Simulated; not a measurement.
# Os2Ga2Ce, LDA: a self-consistent calculation at fixed positions

Program: an electronic-structure code (development build), plane waves with its own PAW datasets. The cell is a known structure type with other elements put in, at an estimated volume. It was generated, and needn't be a real material.

## Input

Lengths are in Å, energies in eV and positions fractional. Keys for the starting density, mixing and convergence are left out.

```yaml
crystal:
  lattice:
    - [0.0, 4.30311391, 0.0]
    - [4.30311391, 0.0, 0.0]
    - [2.15155645, 2.15155645, -5.08833632]
  atoms:
    - { symbol: Os, position: [0.75, 0.25, 0.5], spin: 2, spin_axis: [0.27191, 0.75029, 0.6026] }
    - { symbol: Os, position: [0.25, 0.75, 0.5], spin: 2, spin_axis: [-0.31853, -0.89329, -0.31713] }
    - { symbol: Ga, position: [0.375, 0.375, 0.25] }
    - { symbol: Ga, position: [0.625, 0.625, 0.75] }
    - { symbol: Ce, position: [0.0, 0.0, 0.0], spin: 1, spin_axis: [-0.65746, -0.29865, 0.69178] }
kpoints:
  mp_grid: { grid: [5, 5, 4], shift: [0.0, 0.0, 0.5] }
magnetization:
  noncollinear: true
  spin_orbit: false
scf:
  occupations: { method: cold, width: 0.0378 }
hamiltonian:
  pseudopotentials: { kind: paw }
  xc: lda
basis:
  ecutwfc: 420
```

## Result

- Free energy: -36048.9557 eV per cell, -7209.7911 eV per atom (its zero depends on the PAW datasets)
- Energy extrapolated to zero smearing: -36048.9552 eV per cell
- Valence electrons: 70
- k-points at the start of the run: 50
- Spin: spinor wavefunctions
- Total spin moment of the cell: about (-0.2, -0.1, 0.2) μB

Electrons near each atom are the smooth valence density's integral over a sphere (radii in Å: Os 1.40, Ga 1.40, Ce 1.40). The spheres may overlap, only waves up to 11 Å⁻¹ are summed, and the values aren't ionic charges. The spin moments are the program's own, under a smooth weight round each atom that overlaps its neighbours', so an atom can show some of a neighbour's spin and they needn't add up to the total.

| Atom | Electrons | Spin moment (x, y, z), μB |
|---|---|---|
| Os 1 | 14.86 | 0.01, 0.01, -0.01 |
| Os 2 | 14.86 | 0.01, 0.01, -0.01 |
| Ga 3 | 12.64 | 0.00, 0.00, 0.00 |
| Ga 4 | 12.64 | 0.00, 0.00, 0.00 |
| Ce 5 | 9.25 | -0.17, -0.07, 0.17 |

Long-wave Fourier components of the smooth valence density, as its integral over the cell times exp(-iG·r), in electrons:

| h k l | d, Å | Re | Im |
|---|---|---|---|
| 0 0 1 | 5.088 | -17.8 | 0.00 |
| 0 1 0 | 3.963 | -8.02 | 0.00 |
| 0 1 1 | 3.963 | -8.01 | 0.00 |
| 1 0 0 | 3.963 | -8.02 | 0.00 |
| 1 0 1 | 3.963 | -8.01 | 0.00 |
| 1 1 1 | 3.043 | 4.59 | 0.00 |
| 1 -1 0 | 3.043 | 4.60 | 0.00 |
| 0 1 2 | 2.664 | 15.6 | 0.00 |
| 1 0 2 | 2.664 | 15.6 | 0.00 |
| 0 1 -1 | 2.664 | 15.6 | 0.00 |
| 1 0 -1 | 2.664 | 15.6 | 0.00 |
| 1 1 0 | 2.611 | 18.9 | 0.00 |
| 1 1 2 | 2.611 | 18.9 | 0.00 |
| 1 -1 1 | 2.611 | 18.9 | 0.00 |

This state isn't known to be the ground state. An open f shell has many self-consistent states, and a run often ends in a higher one.
